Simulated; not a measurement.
# Te2Dy6Fe, PBE: a self-consistent calculation at fixed positions

Program: an electronic-structure code (development build), plane waves with its own PAW datasets. The cell is strained, with displaced atoms. It was generated, and needn't be a real material.

## Input

Lengths are in Å, energies in eV and positions fractional. Keys for the starting density, mixing and convergence are left out.

```yaml
crystal:
  lattice:
    - [8.0701, -0.023062, 0.008675]
    - [-4.055022, 7.061963, 0.006951]
    - [0.004225, 0.006348, 3.94401]
  atoms:
    - { symbol: Te, position: [0.340969, 0.691349, 0.996466] }
    - { symbol: Te, position: [0.674208, 0.317609, 0.043005] }
    - { symbol: Dy, position: [0.601464, 0.005445, 0.485193] }
    - { symbol: Dy, position: [0.392646, 0.405952, 0.481586] }
    - { symbol: Dy, position: [0.995583, 0.598588, 0.498591] }
    - { symbol: Fe, position: [0.981564, 0.997325, 0.51372] }
    - { symbol: Dy, position: [0.24182, 0.004433, 0.007463] }
    - { symbol: Dy, position: [0.780833, 0.779586, 0.048766] }
    - { symbol: Dy, position: [0.997772, 0.225322, 0.001846] }
kpoints:
  mp_grid: { grid: [3, 3, 5], shift: [0.5, 0.5, 0.5] }
magnetization:
  spin_polarized: false
scf:
  occupations: { method: fermi_dirac }
  lower_state_search: "off"
hamiltonian:
  pseudopotentials: { kind: paw }
  xc: pbe
basis:
  ecutwfc: 420
```

## Result

- Free energy: -82056.6756 eV per cell, -9117.4084 eV per atom (its zero depends on the PAW datasets)
- Energy extrapolated to zero smearing: -82054.5468 eV per cell
- Valence electrons: 168
- k-points at the start of the run: 23
- Spin: not polarised

Electrons near each atom are the smooth valence density's integral over a sphere (radii in Å: Te 1.40, Dy 1.40, Fe 1.40). The spheres may overlap, only waves up to 11 Å⁻¹ are summed, and the values aren't ionic charges.

| Atom | Electrons |
|---|---|
| Te 1 | 14.31 |
| Te 2 | 14.32 |
| Dy 3 | 18.03 |
| Dy 4 | 17.92 |
| Dy 5 | 17.95 |
| Fe 6 | 15.85 |
| Dy 7 | 18.04 |
| Dy 8 | 18.14 |
| Dy 9 | 18.12 |

Long-wave Fourier components of the smooth valence density, as the integral over the cell of the density times exp(-iG·r), in electrons:

| h k l | d, Å | Re | Im |
|---|---|---|---|
| 0 1 0 | 7.050 | 16.6 | -0.23 |
| 1 -1 0 | 7.021 | 8.44 | 2.45 |
| 1 0 0 | 6.987 | 12.6 | 2.35 |
| 1 -2 0 | 4.072 | 4.21 | 5.74 |
| 1 1 0 | 4.051 | 5.25 | 7.88 |
| 2 -1 0 | 4.035 | 8.13 | -5.06 |
| 0 0 1 | 3.944 | 8.92 | -10.4 |
| 0 2 0 | 3.525 | 8.96 | 0.06 |
| 2 -2 0 | 3.511 | 15.9 | 6.90 |
| 2 0 0 | 3.494 | 9.77 | 9.20 |
| 0 1 1 | 3.447 | 7.33 | 0.19 |
| 1 0 1 | 3.440 | 8.33 | 1.43 |
| 1 -1 1 | 3.439 | -2.02 | -3.50 |
| 1 -1 -1 | 3.438 | 2.45 | 0.50 |

This state isn't known to be the ground state. Spin polarisation was switched off, and a magnetic state may lie much lower.
